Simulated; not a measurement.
# Fe4Cr4P4, PBE: a self-consistent calculation at fixed positions

Program: an electronic-structure code (development build), plane waves with its own PAW datasets. The cell is strained, with displaced atoms. It was generated, and needn't be a real material.

## Input

Lengths are in Å, energies in eV and positions fractional. Keys for the starting density, mixing and convergence are left out.

```yaml
crystal:
  lattice:
    - [5.649027, 0.002926, -0.003766]
    - [0.00179, 3.475527, -0.002316]
    - [-0.004299, -0.00432, 6.512082]
  atoms:
    - { symbol: Fe, position: [0.13858, 0.266933, 0.573018] }
    - { symbol: Fe, position: [0.342113, 0.765634, 0.071444] }
    - { symbol: Fe, position: [0.667134, 0.206445, 0.939131] }
    - { symbol: Fe, position: [0.826899, 0.771881, 0.419255] }
    - { symbol: Cr, position: [0.045249, 0.236448, 0.142932] }
    - { symbol: Cr, position: [0.463097, 0.773515, 0.675582] }
    - { symbol: Cr, position: [0.52598, 0.261359, 0.320999] }
    - { symbol: Cr, position: [0.989017, 0.758447, 0.829403] }
    - { symbol: P, position: [0.791928, 0.254557, 0.631932] }
    - { symbol: P, position: [0.743928, 0.763469, 0.117425] }
    - { symbol: P, position: [0.246846, 0.296321, 0.868381] }
    - { symbol: P, position: [0.254003, 0.773349, 0.358511] }
kpoints:
  mp_grid: { grid: [3, 5, 3], shift: [0.0, 0.5, 0.5] }
magnetization:
  spin_polarized: false
scf:
  occupations: { method: gaussian, width: 0.1415 }
  lower_state_search: "off"
hamiltonian:
  pseudopotentials: { kind: paw }
  xc: pbe
total_charge: 1
basis:
  ecutwfc: 420
```

## Result

- Free energy: -34478.2453 eV per cell, -2873.1871 eV per atom (its zero depends on the PAW datasets)
- Energy extrapolated to zero smearing: -34478.1661 eV per cell
- Valence electrons: 139
- k-points at the start of the run: 23
- Spin: not polarised

Electrons near each atom are the smooth valence density's integral over a sphere (radii in Å: Fe 1.40, Cr 1.40, P 1.39). The spheres may overlap, only waves up to 11 Å⁻¹ are summed, and the values aren't ionic charges.

| Atom | Electrons |
|---|---|
| Fe 1 | 16.94 |
| Fe 2 | 17.03 |
| Fe 3 | 16.85 |
| Fe 4 | 16.67 |
| Cr 5 | 14.03 |
| Cr 6 | 13.64 |
| Cr 7 | 13.83 |
| Cr 8 | 14.15 |
| P 9 | 5.82 |
| P 10 | 6.04 |
| P 11 | 6.04 |
| P 12 | 5.80 |

Long-wave Fourier components of the smooth valence density, as its integral over the cell times exp(-iG·r), in electrons:

| h k l | d, Å | Re | Im |
|---|---|---|---|
| 0 0 1 | 6.512 | 4.12 | -0.34 |
| 1 0 0 | 5.649 | 1.76 | -1.39 |
| 1 0 -1 | 4.270 | -6.28 | -5.60 |
| 1 0 1 | 4.264 | -2.90 | 2.35 |
| 0 1 0 | 3.475 | 7.01 | 0.36 |
| 0 0 2 | 3.256 | 9.61 | -2.06 |
| 0 1 -1 | 3.068 | 11.0 | -1.14 |
| 0 1 1 | 3.064 | -3.63 | -0.65 |
| 1 1 0 | 2.962 | -0.95 | 0.96 |
| 1 -1 0 | 2.959 | -2.41 | 6.74 |
| 2 0 0 | 2.825 | 8.77 | -3.03 |
| 1 0 -2 | 2.823 | 32.1 | 3.73 |
| 1 0 2 | 2.819 | -25.5 | 0.76 |
| 1 1 -1 | 2.698 | 23.3 | 1.50 |

This state isn't known to be the ground state.
